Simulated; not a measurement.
# Nb4Se8Sb, r2SCAN: a self-consistent calculation at fixed positions

Program: an electronic-structure code (development build), plane waves with its own PAW datasets. The cell is a known structure type with other elements put in, at an estimated volume. It was generated, and needn't be a real material.

## Input

Lengths are in Å, energies in eV and positions fractional. Keys for the starting density, mixing and convergence are left out.

```yaml
crystal:
  lattice:
    - [0.0, 5.347612, 5.347612]
    - [5.347612, 0.0, 5.347612]
    - [5.347612, 5.347612, 0.0]
  atoms:
    - { symbol: Nb, position: [0.3969, 0.3969, 0.3969] }
    - { symbol: Nb, position: [0.8093, 0.3969, 0.3969] }
    - { symbol: Nb, position: [0.3969, 0.3969, 0.8093] }
    - { symbol: Nb, position: [0.3969, 0.8093, 0.3969] }
    - { symbol: Se, position: [0.6357, 0.6357, 0.6357] }
    - { symbol: Se, position: [0.0929, 0.6357, 0.6357] }
    - { symbol: Se, position: [0.6357, 0.6357, 0.0929] }
    - { symbol: Se, position: [0.6357, 0.0929, 0.6357] }
    - { symbol: Se, position: [0.1344, 0.1344, 0.1344] }
    - { symbol: Se, position: [0.5968, 0.1344, 0.1344] }
    - { symbol: Se, position: [0.1344, 0.1344, 0.5968] }
    - { symbol: Se, position: [0.1344, 0.5968, 0.1344] }
    - { symbol: Sb, position: [0.0, 0.0, 0.0] }
kpoints:
  mp_grid: { grid: [3, 3, 3], shift: [0.0, 0.0, 0.0] }
magnetization:
  spin_polarized: false
scf:
  occupations: { method: fermi_dirac }
  lower_state_search: "off"
hamiltonian:
  pseudopotentials: { kind: paw }
  xc: r2scan
basis:
  ecutwfc: 500
```

## Result

- Free energy: -68588.3689 eV per cell, -5276.0284 eV per atom (its zero depends on the PAW datasets)
- Energy extrapolated to zero smearing: -68588.2134 eV per cell
- Valence electrons: 195
- k-points at the start of the run: 4
- Spin: not polarised

Electrons near each atom are the smooth valence density's integral over a sphere (radii in Å: Nb 1.40, Se 1.40, Sb 1.40). The spheres may overlap, only waves up to 11 Å⁻¹ are summed, and the values aren't ionic charges.

| Atom | Electrons |
|---|---|
| Nb 1 | 11.20 |
| Nb 2 | 11.20 |
| Nb 3 | 11.20 |
| Nb 4 | 11.20 |
| Se 5 | 15.13 |
| Se 6 | 15.13 |
| Se 7 | 15.13 |
| Se 8 | 15.13 |
| Se 9 | 15.13 |
| Se 10 | 15.13 |
| Se 11 | 15.13 |
| Se 12 | 15.13 |
| Sb 13 | 13.24 |

Long-wave Fourier components of the smooth valence density, as its integral over the cell times exp(-iG·r), in electrons:

| h k l | d, Å | Re | Im |
|---|---|---|---|
| 0 0 1 | 6.175 | -8.91 | -8.89 |
| 0 1 0 | 6.175 | -8.91 | -8.89 |
| 1 0 0 | 6.175 | -8.91 | -8.89 |
| 1 1 1 | 6.175 | -8.91 | 8.89 |
| 0 1 1 | 5.348 | 9.41 | 0.00 |
| 1 0 1 | 5.348 | 9.41 | 0.00 |
| 1 1 0 | 5.348 | 9.41 | 0.00 |
| 1 -1 0 | 3.781 | 14.3 | 0.00 |
| 1 2 1 | 3.781 | 14.3 | 0.00 |
| 2 1 1 | 3.781 | 14.3 | 0.00 |
| 0 1 -1 | 3.781 | 14.3 | 0.00 |
| 1 0 -1 | 3.781 | 14.3 | 0.00 |
| 1 1 2 | 3.781 | 14.3 | 0.00 |
| 0 2 1 | 3.225 | 15.9 | -10.1 |

This state isn't known to be the ground state.
